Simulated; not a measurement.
# Rh2BiPb, HSE06: a self-consistent calculation at fixed positions

Program: an electronic-structure code (development build), plane waves with its own PAW datasets. The cell is a known structure type with other elements put in, then strained and with its atoms displaced. It was generated, and needn't be a real material.

## Input

Lengths are in Å, energies in eV and positions fractional. Keys for the starting density, mixing and convergence are left out.

```yaml
crystal:
  lattice:
    - [-0.002951, 3.400873, 3.422463]
    - [3.401668, -0.001558, 3.42107]
    - [3.421196, 3.419008, -0.021086]
  atoms:
    - { symbol: Rh, position: [0.249063, 0.25898, 0.244636] }
    - { symbol: Rh, position: [0.75181, 0.75383, 0.748585] }
    - { symbol: Bi, position: [0.504787, 0.484213, 0.511662] }
    - { symbol: Pb, position: [0.008174, 0.995449, 0.989796] }
kpoints:
  mp_grid: { grid: [3, 3, 3], shift: [0, 0, 0] }
magnetization:
  spin_polarized: false
scf:
  occupations: { method: fermi_dirac }
hamiltonian:
  pseudopotentials: { kind: paw }
  xc: hse06
basis:
  ecutwfc: 420
```

## Result

The hybrid ran on the mesh above. Its free energy and density were then corrected to a 5×5×5 mesh, by adding the change that a PBE run showed between the two meshes.

- Free energy: -37119.8111 eV per cell, -9279.9528 eV per atom (its zero depends on the PAW datasets)
- Valence electrons: 63
- k-points at the start of the run: 14
- Spin: not polarised

Electrons near each atom are the smooth valence density's integral over a sphere (radii in Å: Rh 1.40, Bi 1.40, Pb 1.40). The spheres may overlap, only waves up to 11 Å⁻¹ are summed, and the values aren't ionic charges.

| Atom | Electrons |
|---|---|
| Rh 1 | 16.17 |
| Rh 2 | 16.17 |
| Bi 3 | 12.82 |
| Pb 4 | 12.05 |

Long-wave Fourier components of the smooth valence density, as its integral over the cell times exp(-iG·r), in electrons:

| h k l | d, Å | Re | Im |
|---|---|---|---|
| 0 0 1 | 3.970 | -0.24 | 1.35 |
| 1 0 0 | 3.942 | -0.35 | -0.18 |
| 0 1 0 | 3.940 | -0.94 | -0.70 |
| 1 1 1 | 3.938 | -0.70 | 0.43 |
| 1 1 0 | 3.432 | -6.40 | 1.46 |
| 0 1 1 | 3.413 | -6.44 | 1.48 |
| 1 0 1 | 3.411 | -6.44 | -1.26 |
| 1 0 -1 | 2.428 | 29.2 | -0.83 |
| 0 1 -1 | 2.426 | 29.1 | -0.27 |
| 1 1 2 | 2.418 | 29.1 | 0.14 |
| 2 1 1 | 2.412 | 29.0 | -0.69 |
| 1 2 1 | 2.412 | 28.9 | -0.12 |
| 1 -1 0 | 2.407 | 28.8 | -0.55 |
| 1 1 -1 | 2.075 | -0.38 | -1.04 |

This state isn't known to be the ground state.
